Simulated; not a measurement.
# Cu2Sc2O4, PBE +U: a self-consistent calculation at fixed positions

Program: an electronic-structure code (development build), plane waves with its own PAW datasets. The cell matches entry 4000168 of the Crystallography Open Database, at 1.006 times its volume per atom.

## Input

Lengths are in Å, energies in eV and positions fractional. Keys for the starting density, mixing and convergence are left out.

```yaml
crystal:
  lattice:
    - [3.25421291, 0.0, 0.0]
    - [-1.62710646, 2.81823336, 0.0]
    - [0.0, 0.0, 11.46069809]
  atoms:
    - { symbol: Cu, position: [0.3333, 0.6667, 0.25] }
    - { symbol: Cu, position: [0.6666, 0.3333, 0.75] }
    - { symbol: Sc, position: [0.0, 0.0, 0.0] }
    - { symbol: Sc, position: [0.0, 0.0, 0.5] }
    - { symbol: O, position: [0.3333, 0.6667, 0.09] }
    - { symbol: O, position: [0.6666, 0.3333, 0.59] }
    - { symbol: O, position: [0.3333, 0.6667, 0.41] }
    - { symbol: O, position: [0.6667, 0.3334, 0.91] }
kpoints:
  mp_grid: { grid: [6, 6, 2], shift: [0.0, 0.0, 0.5] }
magnetization:
  spin_polarized: true
scf:
  occupations: { method: gaussian, width: 0.0619 }
hamiltonian:
  pseudopotentials: { kind: paw }
  xc: pbe
  hubbard:
    projectors: all-electron-ortho-atomic
    sites: [{ species: Cu, l: d, u_eff: 2.22 }]
basis:
  ecutwfc: 420
```

## Result

- Free energy: -19800.1256 eV per cell, -2475.0157 eV per atom (its zero depends on the PAW datasets)
- Energy extrapolated to zero smearing: -19800.1256 eV per cell
- Valence electrons: 84
- k-points at the start of the run: 36
- Spin: collinear, with every site's spin moment under 0.01 μB

Electrons near each atom are the smooth valence density's integral over a sphere (radii in Å: Cu 1.40, Sc 1.40, O 0.95). The spheres may overlap, only waves up to 11 Å⁻¹ are summed, and the values aren't ionic charges.

| Atom | Electrons |
|---|---|
| Cu 1 | 18.98 |
| Cu 2 | 18.98 |
| Sc 3 | 9.86 |
| Sc 4 | 9.86 |
| O 5 | 5.76 |
| O 6 | 5.76 |
| O 7 | 5.76 |
| O 8 | 5.76 |

Long-wave Fourier components of the smooth valence density, as its integral over the cell times exp(-iG·r), in electrons:

| h k l | d, Å | Re | Im |
|---|---|---|---|
| 0 0 2 | 5.730 | -7.27 | 0.00 |
| 0 0 4 | 2.865 | 29.7 | 0.00 |
| 0 1 0 | 2.818 | -10.9 | 0.00 |
| 1 -1 0 | 2.818 | -10.9 | -0.01 |
| 1 0 0 | 2.818 | -10.9 | -0.01 |
| 0 1 1 | 2.737 | 31.9 | 0.00 |
| 0 1 -1 | 2.737 | -31.9 | 0.00 |
| 1 -1 1 | 2.737 | 31.9 | 0.01 |
| 1 -1 -1 | 2.737 | -31.9 | -0.01 |
| 1 0 1 | 2.737 | -31.9 | -0.01 |
| 1 0 -1 | 2.737 | 31.9 | 0.01 |
| 0 1 2 | 2.529 | 20.7 | 0.00 |
| 0 1 -2 | 2.529 | 20.7 | 0.00 |
| 1 -1 2 | 2.529 | 20.7 | 0.00 |

This state isn't known to be the ground state.
